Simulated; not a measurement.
# K4O6B2, a composed functional: a self-consistent calculation at fixed positions

Program: an electronic-structure code (development build), plane waves with its own PAW datasets. The cell is a known structure type with other elements put in, at an estimated volume. It was generated, and needn't be a real material.

## Input

Lengths are in Å, energies in eV and positions fractional. Keys for the starting density, mixing and convergence are left out.

```yaml
crystal:
  lattice:
    - [2.927821, 5.071132, 0.0]
    - [-2.927821, 5.071132, 0.0]
    - [0.0, 0.0, 6.592377]
  atoms:
    - { symbol: K, position: [0.0, 0.0, 0.0] }
    - { symbol: O, position: [0.269, 0.1126, 0.2595] }
    - { symbol: O, position: [0.6184, 0.269, 0.2595] }
    - { symbol: O, position: [0.1126, 0.6184, 0.2595] }
    - { symbol: O, position: [0.731, 0.8874, 0.7405] }
    - { symbol: O, position: [0.3816, 0.731, 0.7405] }
    - { symbol: O, position: [0.8874, 0.3816, 0.7405] }
    - { symbol: K, position: [0.3333, 0.3334, 0.6246] }
    - { symbol: K, position: [0.6667, 0.6666, 0.3754] }
    - { symbol: B, position: [0.3333, 0.3334, 0.14428] }
    - { symbol: B, position: [0.6667, 0.6666, 0.85572] }
    - { symbol: K, position: [0.0, 0.0, 0.5] }
kpoints:
  mp_grid: { grid: [4, 4, 3], shift: [0.0, 0.0, 0.0] }
magnetization:
  spin_polarized: false
scf:
  occupations: { method: fermi_dirac }
  lower_state_search: "off"
hamiltonian:
  pseudopotentials: { kind: paw }
  xc: { exchange: r2scan, correlation: pbesol }
basis:
  ecutwfc: 500
```

## Result

- Free energy: -9912.4135 eV per cell, -826.0345 eV per atom (its zero depends on the PAW datasets)
- Energy extrapolated to zero smearing: -9912.2031 eV per cell
- Valence electrons: 78
- k-points at the start of the run: 26
- Spin: not polarised

Electrons near each atom are the smooth valence density's integral over a sphere (radii in Å: K 1.40, O 0.95, B 1.15). The spheres may overlap, only waves up to 11 Å⁻¹ are summed, and the values aren't ionic charges.

| Atom | Electrons |
|---|---|
| K 1 | 7.93 |
| O 2 | 5.54 |
| O 3 | 5.54 |
| O 4 | 5.54 |
| O 5 | 5.54 |
| O 6 | 5.54 |
| O 7 | 5.54 |
| K 8 | 7.89 |
| K 9 | 7.89 |
| B 10 | 2.66 |
| B 11 | 2.66 |
| K 12 | 7.95 |

Long-wave Fourier components of the smooth valence density, as its integral over the cell times exp(-iG·r), in electrons:

| h k l | d, Å | Re | Im |
|---|---|---|---|
| 0 0 1 | 6.592 | -10.1 | 0.00 |
| 0 1 0 | 5.071 | 4.11 | 0.00 |
| 1 0 0 | 5.071 | 4.12 | 0.00 |
| 1 1 0 | 5.071 | 4.12 | 0.00 |
| 0 1 1 | 4.019 | -0.95 | 0.00 |
| 0 1 -1 | 4.019 | 8.28 | 0.00 |
| 1 0 1 | 4.019 | -0.96 | 0.00 |
| 1 0 -1 | 4.019 | 8.27 | 0.00 |
| 1 1 1 | 4.019 | 8.27 | 0.00 |
| 1 1 -1 | 4.019 | -0.96 | 0.00 |
| 0 0 2 | 3.296 | -18.2 | 0.00 |
| 1 -1 0 | 2.928 | 12.6 | 0.00 |
| 1 2 0 | 2.928 | 12.6 | 0.00 |
| 2 1 0 | 2.928 | 12.6 | 0.00 |

This state isn't known to be the ground state.
